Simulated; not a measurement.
# S2IRb, r2SCAN: a self-consistent calculation at fixed positions

Program: an electronic-structure code (development build), plane waves with its own PAW datasets. The cell is a known structure type with other elements put in, at an estimated volume. It was generated, and needn't be a real material.

## Input

Lengths are in Å, energies in eV and positions fractional. Keys for the starting density, mixing and convergence are left out.

```yaml
crystal:
  lattice:
    - [2.148184, 3.720763, 0.0]
    - [-2.148184, 3.720763, 0.0]
    - [-2.148184, 1.240251, 8.090131]
  atoms:
    - { symbol: S, position: [0.23239, 0.53522, 0.69717] }
    - { symbol: S, position: [0.76761, 0.46478, 0.30283] }
    - { symbol: I, position: [0.5, 0.0, 0.5] }
    - { symbol: Rb, position: [0.0, 0.0, 0.0] }
kpoints:
  mp_grid: { grid: [5, 5, 3], shift: [0.0, 0.0, 0.0] }
magnetization:
  spin_polarized: false
scf:
  occupations: { method: gaussian, width: 0.043 }
  lower_state_search: "off"
hamiltonian:
  pseudopotentials: { kind: paw }
  xc: r2scan
basis:
  ecutwfc: 500
```

## Result

- Free energy: -12617.1285 eV per cell, -3154.2821 eV per atom (its zero depends on the PAW datasets)
- Energy extrapolated to zero smearing: -12617.1244 eV per cell
- Valence electrons: 38
- k-points at the start of the run: 24
- Spin: not polarised

Electrons near each atom are the smooth valence density's integral over a sphere (radii in Å: S 1.32, I 1.40, Rb 1.40). The spheres may overlap, only waves up to 11 Å⁻¹ are summed, and the values aren't ionic charges.

| Atom | Electrons |
|---|---|
| S 1 | 5.07 |
| S 2 | 5.07 |
| I 3 | 14.78 |
| Rb 4 | 7.45 |

Long-wave Fourier components of the smooth valence density, as its integral over the cell times exp(-iG·r), in electrons:

| h k l | d, Å | Re | Im |
|---|---|---|---|
| 0 0 1 | 8.090 | -11.3 | 0.00 |
| 0 0 2 | 4.045 | 11.7 | 0.00 |
| 1 1 0 | 3.678 | -5.63 | 0.00 |
| 0 1 1 | 3.678 | -5.63 | 0.00 |
| 1 0 0 | 3.678 | -5.63 | 0.00 |
| 1 1 1 | 3.557 | 9.86 | 0.00 |
| 0 1 0 | 3.557 | 9.86 | 0.00 |
| 1 0 -1 | 3.557 | 9.86 | 0.00 |
| 1 0 1 | 3.172 | 20.1 | 0.00 |
| 1 1 -1 | 3.172 | 20.1 | 0.00 |
| 0 1 2 | 3.172 | 20.1 | 0.00 |
| 1 1 2 | 2.953 | -3.18 | 0.00 |
| 0 1 -1 | 2.953 | -3.18 | 0.00 |
| 1 0 -2 | 2.953 | -3.18 | 0.00 |

This state isn't known to be the ground state.
